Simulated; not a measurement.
# Pt4Tl8, r2SCAN: a self-consistent calculation at fixed positions

Program: an electronic-structure code (development build), plane waves with its own PAW datasets. The cell is disordered. It was generated, and needn't be a real material.

## Input

Lengths are in Å, energies in eV and positions fractional. Keys for the starting density, mixing and convergence are left out.

```yaml
crystal:
  lattice:
    - [6.363884, 0.363565, 0.594763]
    - [0.075712, 7.306709, -1.316996]
    - [-0.251022, -0.213974, 6.343736]
  atoms:
    - { symbol: Pt, position: [0.504548, 0.004644, 0.005401] }
    - { symbol: Pt, position: [0.704046, 0.318713, 0.211296] }
    - { symbol: Pt, position: [0.271647, 0.817487, 0.690982] }
    - { symbol: Pt, position: [0.877197, 0.001262, 0.772623] }
    - { symbol: Tl, position: [0.08876, 0.728834, 0.140776] }
    - { symbol: Tl, position: [0.713648, 0.94694, 0.363702] }
    - { symbol: Tl, position: [0.90577, 0.599156, 0.717705] }
    - { symbol: Tl, position: [0.12387, 0.21093, 0.0787] }
    - { symbol: Tl, position: [0.193628, 0.146278, 0.520666] }
    - { symbol: Tl, position: [0.30832, 0.487489, 0.388475] }
    - { symbol: Tl, position: [0.540415, 0.622414, 0.036976] }
    - { symbol: Tl, position: [0.593911, 0.309674, 0.65853] }
kpoints:
  mp_grid: { grid: [3, 3, 3], shift: [0.5, 0.5, 0.5] }
magnetization:
  spin_polarized: false
scf:
  occupations: { method: fermi_dirac }
  lower_state_search: "off"
hamiltonian:
  pseudopotentials: { kind: paw }
  xc: r2scan
basis:
  ecutwfc: 500
```

## Result

- Free energy: -141813.2250 eV per cell, -11817.7688 eV per atom (its zero depends on the PAW datasets)
- Energy extrapolated to zero smearing: -141813.1270 eV per cell
- Valence electrons: 176
- k-points at the start of the run: 14
- Spin: not polarised

Electrons near each atom are the smooth valence density's integral over a sphere (radii in Å: Pt 1.40, Tl 1.40). The spheres may overlap, only waves up to 11 Å⁻¹ are summed, and the values aren't ionic charges.

| Atom | Electrons |
|---|---|
| Pt 1 | 16.91 |
| Pt 2 | 16.88 |
| Pt 3 | 16.88 |
| Pt 4 | 16.91 |
| Tl 5 | 11.32 |
| Tl 6 | 11.33 |
| Tl 7 | 11.31 |
| Tl 8 | 11.36 |
| Tl 9 | 11.33 |
| Tl 10 | 11.44 |
| Tl 11 | 11.37 |
| Tl 12 | 11.36 |

Long-wave Fourier components of the smooth valence density, as its integral over the cell times exp(-iG·r), in electrons:

| h k l | d, Å | Re | Im |
|---|---|---|---|
| 0 1 0 | 7.244 | 18.7 | -2.58 |
| 1 0 0 | 6.381 | -7.41 | 2.73 |
| 0 0 1 | 6.197 | 8.86 | 4.39 |
| 0 1 -1 | 5.302 | 22.9 | -10.5 |
| 1 1 0 | 4.942 | 17.8 | 8.67 |
| 1 -1 0 | 4.648 | -9.44 | -4.20 |
| 1 0 1 | 4.594 | -4.71 | 20.1 |
| 1 0 -1 | 4.311 | -10.3 | -1.62 |
| 0 1 1 | 4.279 | -8.79 | 21.2 |
| 1 -1 1 | 4.096 | 1.54 | 1.66 |
| 1 1 -1 | 4.060 | -10.6 | -16.6 |
| 1 1 1 | 3.694 | -2.40 | -6.16 |
| 0 2 0 | 3.622 | 2.73 | 0.31 |
| 0 2 -1 | 3.467 | -4.88 | -20.9 |

This state isn't known to be the ground state.
